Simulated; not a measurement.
# Tm4Pb2Pd4, PBEsol +U: a self-consistent calculation at fixed positions

Program: an electronic-structure code (development build), plane waves with its own PAW datasets. The cell matches entry 1532879 of the Crystallography Open Database, at 1.017 times its volume per atom.

## Input

Lengths are in Å, energies in eV and positions fractional. Keys for the starting density, mixing and convergence are left out.

```yaml
crystal:
  lattice:
    - [7.745993, 0.0, 0.0]
    - [0.0, 7.745993, 0.0]
    - [0.0, 0.0, 3.610459]
  atoms:
    - { symbol: Tm, position: [0.1716, 0.6716, 0.5], spin: 2.0 }
    - { symbol: Tm, position: [0.3284, 0.1716, 0.5], spin: 2.0 }
    - { symbol: Tm, position: [0.8284, 0.3284, 0.5], spin: 2.0 }
    - { symbol: Tm, position: [0.6716, 0.8284, 0.5], spin: 2.0 }
    - { symbol: Pb, position: [0.0, 0.0, 0.0], spin: 0.0 }
    - { symbol: Pb, position: [0.5, 0.5, 0.0], spin: 0.0 }
    - { symbol: Pd, position: [0.3706, 0.8706, 0.0], spin: 1.0 }
    - { symbol: Pd, position: [0.1294, 0.3706, 0.0], spin: 1.0 }
    - { symbol: Pd, position: [0.6294, 0.1294, 0.0], spin: 1.0 }
    - { symbol: Pd, position: [0.8706, 0.6294, 0.0], spin: 1.0 }
kpoints:
  mp_grid: { grid: [3, 3, 5], shift: [0.0, 0.0, 0.0] }
magnetization:
  spin_polarized: true
  magnetic_field: 8.73
scf:
  occupations: { method: fermi_dirac, width: 0.0515 }
hamiltonian:
  pseudopotentials: { kind: paw }
  xc: pbesol
  hubbard:
    projectors: all-electron-ortho-atomic
    sites:
      - { species: Pd, l: d, u: 3.83, j: 0.53 }
      - { species: Tm, l: f, u: 3.13, j: 0.65 }
basis:
  ecutwfc: 420
```

## Result

- Free energy: -102320.7685 eV per cell, -10232.0768 eV per atom (its zero depends on the PAW datasets)
- Energy extrapolated to zero smearing: -102320.6962 eV per cell
- Valence electrons: 192
- k-points at the start of the run: 23 (the crystal's symmetry wasn't imposed)
- Spin: collinear
- Total spin moment of the cell: about 5.8 μB

Electrons near each atom are the smooth valence density's integral over a sphere (radii in Å: Tm 1.40, Pb 1.40, Pd 1.40). The spheres may overlap, only waves up to 11 Å⁻¹ are summed, and the values aren't ionic charges. The spin moments are the program's own, from other spheres that don't overlap.

| Atom | Electrons | Spin moment, μB |
|---|---|---|
| Tm 1 | 20.88 | 1.46 |
| Tm 2 | 20.88 | 1.46 |
| Tm 3 | 20.88 | 1.46 |
| Tm 4 | 20.88 | 1.46 |
| Pb 5 | 12.09 | -0.01 |
| Pb 6 | 12.09 | -0.01 |
| Pd 7 | 17.42 | 0.00 |
| Pd 8 | 17.42 | 0.00 |
| Pd 9 | 17.42 | 0.00 |
| Pd 10 | 17.42 | 0.00 |

Long-wave Fourier components of the smooth valence density, as its integral over the cell times exp(-iG·r), in electrons:

| h k l | d, Å | Re | Im |
|---|---|---|---|
| 1 1 0 | 5.477 | -25.0 | 0.00 |
| 1 -1 0 | 5.477 | -25.0 | 0.00 |
| 0 2 0 | 3.873 | -23.8 | 0.00 |
| 2 0 0 | 3.873 | -23.8 | 0.00 |
| 0 0 1 | 3.611 | 2.02 | 0.00 |
| 1 2 0 | 3.464 | -12.2 | 0.00 |
| 1 -2 0 | 3.464 | 12.2 | 0.00 |
| 2 1 0 | 3.464 | 12.2 | 0.00 |
| 2 -1 0 | 3.464 | -12.2 | 0.00 |
| 1 1 1 | 3.014 | 7.00 | 0.00 |
| 1 1 -1 | 3.014 | 6.99 | 0.00 |
| 1 -1 1 | 3.014 | 6.99 | 0.00 |
| 1 -1 -1 | 3.014 | 7.00 | 0.00 |
| 2 2 0 | 2.739 | 31.8 | 0.00 |

This state isn't known to be the ground state. An open f shell has many self-consistent states, and a run often ends in a higher one.
